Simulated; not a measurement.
# Li2InAu, r2SCAN: a self-consistent calculation at fixed positions

Program: an electronic-structure code (development build), plane waves with its own PAW datasets. The cell is a crystal's, with a point defect. It was generated, and needn't be a real material.

## Input

Lengths are in Å, energies in eV and positions fractional. Keys for the starting density, mixing and convergence are left out.

```yaml
crystal:
  lattice:
    - [-0.034261, 3.251001, 3.212263]
    - [3.272057, -0.021254, 3.199256]
    - [3.33168, 3.297617, -0.080877]
  atoms:
    - { symbol: Li, position: [0.022008, 0.971218, 0.964684] }
    - { symbol: In, position: [0.211532, 0.289254, 0.172444] }
    - { symbol: Au, position: [0.730943, 0.81737, 0.742852] }
    - { symbol: Li, position: [0.493159, 0.490481, 0.514952] }
kpoints:
  mp_grid: { grid: [5, 5, 5], shift: [0.5, 0.5, 0.0] }
magnetization:
  spin_polarized: false
scf:
  occupations: { method: fermi_dirac, width: 0.0456 }
  lower_state_search: "off"
hamiltonian:
  pseudopotentials: { kind: paw }
  xc: r2scan
basis:
  ecutwfc: 500
```

## Result

- Free energy: -19186.9977 eV per cell, -4796.7494 eV per atom (its zero depends on the PAW datasets)
- Energy extrapolated to zero smearing: -19186.9922 eV per cell
- Valence electrons: 38
- k-points at the start of the run: 63
- Spin: not polarised

Electrons near each atom are the smooth valence density's integral over a sphere (radii in Å: Li 1.40, In 1.40, Au 1.40). The spheres may overlap, only waves up to 11 Å⁻¹ are summed, and the values aren't ionic charges.

| Atom | Electrons |
|---|---|
| Li 1 | 2.90 |
| In 2 | 11.45 |
| Au 3 | 17.83 |
| Li 4 | 2.86 |

Long-wave Fourier components of the smooth valence density, as its integral over the cell times exp(-iG·r), in electrons:

| h k l | d, Å | Re | Im |
|---|---|---|---|
| 0 0 1 | 3.863 | 3.60 | 6.72 |
| 1 0 0 | 3.790 | 0.47 | 4.71 |
| 0 1 0 | 3.771 | 3.50 | 4.23 |
| 1 1 1 | 3.737 | -7.77 | -4.92 |
| 0 1 1 | 3.318 | -16.0 | 3.52 |
| 1 0 1 | 3.284 | -14.7 | -7.46 |
| 1 1 0 | 3.245 | -16.1 | 4.12 |
| 1 0 -1 | 2.353 | 17.7 | -1.10 |
| 1 1 2 | 2.343 | 15.0 | 3.52 |
| 0 1 -1 | 2.332 | 15.3 | -7.70 |
| 1 -1 0 | 2.326 | 15.7 | 6.74 |
| 1 2 1 | 2.288 | 15.2 | -3.33 |
| 2 1 1 | 2.285 | 15.9 | 2.84 |
| 0 1 2 | 2.019 | -5.84 | -2.08 |

This state isn't known to be the ground state.
